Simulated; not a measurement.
# Na2Ge2Al2, r2SCAN: a self-consistent calculation at fixed positions

Program: an electronic-structure code (development build), plane waves with its own PAW datasets. The cell is disordered. It was generated, and needn't be a real material.

## Input

Lengths are in Å, energies in eV and positions fractional. Keys for the starting density, mixing and convergence are left out.

```yaml
crystal:
  lattice:
    - [4.764518, 1.700092, 0.23552]
    - [-0.333198, 5.173983, 0.441368]
    - [-0.415863, -0.666612, 5.094687]
  atoms:
    - { symbol: Na, position: [0.667807, 0.077912, 0.79601] }
    - { symbol: Na, position: [0.07221, 0.341891, 0.537948] }
    - { symbol: Ge, position: [0.771787, 0.829821, 0.290802] }
    - { symbol: Ge, position: [0.201453, 0.030874, 0.064125] }
    - { symbol: Al, position: [0.344922, 0.512233, 0.107726] }
    - { symbol: Al, position: [0.494715, 0.620698, 0.587362] }
kpoints:
  mp_grid: { grid: [4, 4, 4], shift: [0.0, 0.0, 0.5] }
magnetization:
  spin_polarized: false
scf:
  occupations: { method: fermi_dirac }
  lower_state_search: "off"
hamiltonian:
  pseudopotentials: { kind: paw }
  xc: r2scan
basis:
  ecutwfc: 500
```

## Result

- Free energy: -12661.8354 eV per cell, -2110.3059 eV per atom (its zero depends on the PAW datasets)
- Energy extrapolated to zero smearing: -12661.7940 eV per cell
- Valence electrons: 52
- k-points at the start of the run: 32
- Spin: not polarised

Electrons near each atom are the smooth valence density's integral over a sphere (radii in Å: Na 1.40, Ge 1.40, Al 1.40). The spheres may overlap, only waves up to 11 Å⁻¹ are summed, and the values aren't ionic charges.

| Atom | Electrons |
|---|---|
| Na 1 | 8.44 |
| Na 2 | 8.37 |
| Ge 3 | 12.74 |
| Ge 4 | 12.78 |
| Al 5 | 1.94 |
| Al 6 | 1.93 |

Long-wave Fourier components of the smooth valence density, as the integral over the cell of the density times exp(-iG·r), in electrons:

| h k l | d, Å | Re | Im |
|---|---|---|---|
| 0 0 1 | 5.140 | 2.55 | -7.27 |
| 0 1 0 | 4.998 | 17.3 | -0.74 |
| 1 0 0 | 4.855 | 5.80 | 2.43 |
| 1 1 0 | 4.091 | -12.7 | -0.71 |
| 1 0 -1 | 3.650 | -4.83 | -3.11 |
| 0 1 -1 | 3.620 | 1.23 | 3.78 |
| 0 1 1 | 3.548 | 26.1 | -3.54 |
| 1 0 1 | 3.420 | -3.61 | -12.1 |
| 1 1 -1 | 3.318 | 12.1 | -10.6 |
| 1 1 1 | 3.095 | 5.09 | 1.05 |
| 1 -1 0 | 3.084 | 8.11 | 5.96 |
| 1 -1 -1 | 2.679 | 5.58 | 1.80 |
| 1 -1 1 | 2.611 | -3.63 | -27.9 |
| 0 0 2 | 2.570 | -1.14 | -1.59 |

This state isn't known to be the ground state.
